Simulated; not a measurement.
# HoO2, revPBE: a self-consistent calculation at fixed positions

Program: an electronic-structure code (development build), plane waves with its own PAW datasets. The system is an isolated atom, molecule or cluster in a periodic box.

## Input

Lengths are in Å, energies in eV and positions fractional. Keys for the starting density, mixing and convergence are left out.

```yaml
crystal:
  lattice:
    - [12.134612, 0.0, 0.0]
    - [0.0, 12.134612, 0.0]
    - [0.0, 0.0, 12.134612]
  atoms:
    - { symbol: Ho, position: [0.5, 0.5, 0.5] }
    - { symbol: O, position: [0.356381551, 0.582918255, 0.590725952] }
    - { symbol: O, position: [0.643618449, 0.582918255, 0.590725952] }
kpoints:
  mp_grid: { grid: [1, 1, 1], shift: [0.0, 0.0, 0.0] }
magnetization:
  spin_polarized: false
scf:
  occupations: { method: fermi_dirac }
  lower_state_search: "off"
hamiltonian:
  pseudopotentials: { kind: paw }
  xc: revpbe
basis:
  ecutwfc: 420
```

## Result

- Free energy: -12457.8366 eV per cell, -4152.6122 eV per atom (its zero depends on the PAW datasets)
- Energy extrapolated to zero smearing: -12457.4205 eV per cell
- Valence electrons: 33
- k-points at the start of the run: 1
- Spin: not polarised

Electrons near each atom are the smooth valence density's integral over a sphere (radii in Å: Ho 1.40, O 0.95). The spheres may overlap, only waves up to 11 Å⁻¹ are summed, and the values aren't ionic charges.

| Atom | Electrons |
|---|---|
| Ho 1 | 18.88 |
| O 2 | 5.33 |
| O 3 | 5.33 |

Long-wave Fourier components of the smooth valence density, as its integral over the cell times exp(-iG·r), in electrons:

| h k l | d, Å | Re | Im |
|---|---|---|---|
| 0 0 1 | 12.135 | -30.1 | 6.97 |
| 0 1 0 | 12.135 | -30.4 | 6.43 |
| 1 0 0 | 12.135 | -27.2 | 0.00 |
| 0 1 1 | 8.581 | 24.6 | -11.2 |
| 0 1 -1 | 8.581 | 31.3 | 0.61 |
| 1 0 1 | 8.581 | 25.3 | -4.22 |
| 1 0 -1 | 8.581 | 25.3 | 4.22 |
| 1 1 0 | 8.581 | 25.5 | -3.89 |
| 1 -1 0 | 8.581 | 25.5 | 3.89 |
| 1 1 1 | 7.006 | -21.8 | 6.77 |
| 1 1 -1 | 7.006 | -25.9 | -0.37 |
| 1 -1 1 | 7.006 | -25.9 | 0.37 |
| 1 -1 -1 | 7.006 | -21.8 | -6.77 |
| 0 0 2 | 6.067 | 22.9 | -10.8 |

This state isn't known to be the ground state.
